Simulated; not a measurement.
# NPr3In, PBE +U with spin-orbit coupling: a self-consistent calculation at fixed positions

Program: an electronic-structure code (development build), plane waves with its own PAW datasets. The cell is a known structure type with other elements put in, at an estimated volume. It was generated, and needn't be a real material.

## Input

Lengths are in Å, energies in eV and positions fractional. Keys for the starting density, mixing and convergence are left out.

```yaml
crystal:
  lattice:
    - [4.946752, 0.0, 0.0]
    - [0.0, 4.946752, 0.0]
    - [0.0, 0.0, 4.946752]
  atoms:
    - { symbol: "N", position: [0.5, 0.5, 0.5] }
    - { symbol: Pr, position: [0.5, 0.5, 0.0], spin: 2, spin_axis: [0.0, 0.0, 1.0] }
    - { symbol: Pr, position: [0.0, 0.5, 0.5], spin: 2, spin_axis: [0.0, 0.0, 1.0] }
    - { symbol: Pr, position: [0.5, 0.0, 0.5], spin: 2, spin_axis: [0.0, 0.0, 1.0] }
    - { symbol: In, position: [0.0, 0.0, 0.0] }
kpoints:
  mp_grid: { grid: [4, 4, 4], shift: [0.5, 0.5, 0.5] }
magnetization:
  noncollinear: true
  spin_orbit: true
scf:
  occupations: { method: fermi_dirac }
hamiltonian:
  pseudopotentials: { kind: paw_fr }
  xc: pbe
  hubbard:
    projectors: all-electron-ortho-atomic
    sites: [{ species: Pr, l: f, u_eff: 7.46 }]
basis:
  ecutwfc: 420
```

## Result

- Free energy: -26808.6494 eV per cell, -5361.7299 eV per atom (its zero depends on the PAW datasets)
- Energy extrapolated to zero smearing: -26808.6161 eV per cell
- Valence electrons: 57
- k-points at the start of the run: 64 (the crystal's symmetry wasn't imposed)
- Spin: spinor wavefunctions
- Total spin moment of the cell: about (0.0, 0.0, 5.6) μB

Electrons near each atom are the smooth valence density's integral over a sphere (radii in Å: N 1.02, Pr 1.40, In 1.40). The spheres may overlap, only waves up to 11 Å⁻¹ are summed, and the values aren't ionic charges. The spin moments are the program's own, under a smooth weight round each atom that overlaps its neighbours', so an atom can show some of a neighbour's spin and they needn't add up to the total.

| Atom | Electrons | Spin moment (x, y, z), μB |
|---|---|---|
| N 1 | 4.88 | 0.00, 0.00, 0.01 |
| Pr 2 | 10.48 | 0.00, 0.00, 1.67 |
| Pr 3 | 10.48 | 0.00, 0.00, 1.66 |
| Pr 4 | 10.48 | 0.00, 0.00, 1.65 |
| In 5 | 11.54 | 0.00, 0.00, -0.02 |

Eigenvalues of the Hubbard occupation matrices (spin and orbital together):

- Pr 2 4f: 0.00 0.00 0.00 0.00 0.00 0.01 0.01 0.01 0.01 0.01 0.01 0.02 0.99 0.99
- Pr 3 4f: 0.00 0.00 0.00 0.00 0.00 0.01 0.01 0.01 0.01 0.01 0.01 0.02 0.99 0.99
- Pr 4 4f: 0.00 0.00 0.00 0.00 0.00 0.01 0.01 0.01 0.01 0.01 0.01 0.02 0.99 0.99

Long-wave Fourier components of the smooth valence density, as its integral over the cell times exp(-iG·r), in electrons:

| h k l | d, Å | Re | Im |
|---|---|---|---|
| 0 0 1 | 4.947 | -3.13 | 0.00 |
| 0 1 0 | 4.947 | -3.14 | 0.00 |
| 1 0 0 | 4.947 | -3.14 | 0.00 |
| 0 1 1 | 3.498 | 5.75 | 0.00 |
| 0 1 -1 | 3.498 | 5.75 | 0.00 |
| 1 0 1 | 3.498 | 5.74 | 0.00 |
| 1 0 -1 | 3.498 | 5.74 | 0.00 |
| 1 1 0 | 3.498 | 5.73 | 0.00 |
| 1 -1 0 | 3.498 | 5.73 | 0.00 |
| 1 1 1 | 2.856 | 19.4 | 0.00 |
| 1 1 -1 | 2.856 | 19.4 | 0.00 |
| 1 -1 1 | 2.856 | 19.4 | 0.00 |
| 1 -1 -1 | 2.856 | 19.4 | 0.00 |
| 0 0 2 | 2.473 | 21.2 | 0.00 |

This state isn't known to be the ground state. An open f shell has many self-consistent states, and a run often ends in a higher one.
